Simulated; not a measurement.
# SeBr7PdHg2Rb2, PBE: a self-consistent calculation at fixed positions

Program: an electronic-structure code (development build), plane waves with its own PAW datasets. The cell is a crystal's, with a point defect. It was generated, and needn't be a real material.

## Input

Lengths are in Å, energies in eV and positions fractional. Keys for the starting density, mixing and convergence are left out.

```yaml
crystal:
  lattice:
    - [5.822272, 3.537986, -0.136368]
    - [5.833631, -3.556956, 0.006206]
    - [3.468992, 0.188518, -9.525072]
  atoms:
    - { symbol: Se, position: [0.903521, 0.920818, 0.700799] }
    - { symbol: Br, position: [0.082142, 0.085136, 0.307911] }
    - { symbol: Pd, position: [0.999684, 0.008942, 0.000794] }
    - { symbol: Br, position: [0.341797, 0.349641, 0.506457] }
    - { symbol: Br, position: [0.65901, 0.639467, 0.503803] }
    - { symbol: Br, position: [0.917274, 0.37191, 0.86962] }
    - { symbol: Br, position: [0.633583, 0.102387, 0.130669] }
    - { symbol: Br, position: [0.105516, 0.631427, 0.136469] }
    - { symbol: Br, position: [0.374354, 0.9036, 0.859619] }
    - { symbol: Hg, position: [0.129374, 0.137947, 0.608374] }
    - { symbol: Hg, position: [0.879346, 0.872857, 0.396539] }
    - { symbol: Rb, position: [0.391199, 0.387159, 0.838938] }
    - { symbol: Rb, position: [0.599226, 0.592101, 0.16283] }
kpoints:
  mp_grid: { grid: [3, 3, 2], shift: [0.0, 0.0, 0.0] }
magnetization:
  spin_polarized: false
scf:
  occupations: { method: fermi_dirac }
  lower_state_search: "off"
hamiltonian:
  pseudopotentials: { kind: paw }
  xc: pbe
basis:
  ecutwfc: 420
```

## Result

- Free energy: -66094.2321 eV per cell, -5084.1717 eV per atom (its zero depends on the PAW datasets)
- Energy extrapolated to zero smearing: -66094.1352 eV per cell
- Valence electrons: 141
- k-points at the start of the run: 10
- Spin: not polarised

Electrons near each atom are the smooth valence density's integral over a sphere (radii in Å: Se 1.40, Br 1.40, Pd 1.40, Hg 1.40, Rb 1.40). The spheres may overlap, only waves up to 11 Å⁻¹ are summed, and the values aren't ionic charges.

| Atom | Electrons |
|---|---|
| Se 1 | 14.87 |
| Br 2 | 6.24 |
| Pd 3 | 17.53 |
| Br 4 | 6.21 |
| Br 5 | 6.08 |
| Br 6 | 6.18 |
| Br 7 | 6.23 |
| Br 8 | 6.14 |
| Br 9 | 6.17 |
| Hg 10 | 18.72 |
| Hg 11 | 18.67 |
| Rb 12 | 7.47 |
| Rb 13 | 7.46 |

Long-wave Fourier components of the smooth valence density, as its integral over the cell times exp(-iG·r), in electrons:

| h k l | d, Å | Re | Im |
|---|---|---|---|
| 0 0 1 | 9.480 | -6.81 | 9.48 |
| 0 1 0 | 5.992 | 40.0 | 1.22 |
| 1 0 0 | 5.899 | 41.4 | 3.95 |
| 1 1 1 | 5.670 | 27.0 | -2.84 |
| 1 0 1 | 5.605 | 6.10 | 5.00 |
| 0 1 1 | 5.475 | 8.52 | 5.67 |
| 1 1 0 | 5.453 | 19.8 | 7.57 |
| 0 0 2 | 4.740 | 9.79 | -5.61 |
| 0 1 -1 | 4.735 | -19.8 | -9.58 |
| 1 0 -1 | 4.569 | -19.2 | -7.75 |
| 1 1 2 | 4.436 | -9.50 | -8.50 |
| 1 0 2 | 4.182 | -0.62 | -5.77 |
| 1 1 -1 | 4.138 | 7.54 | -3.13 |
| 0 1 2 | 4.045 | -4.26 | -7.10 |

This state isn't known to be the ground state.
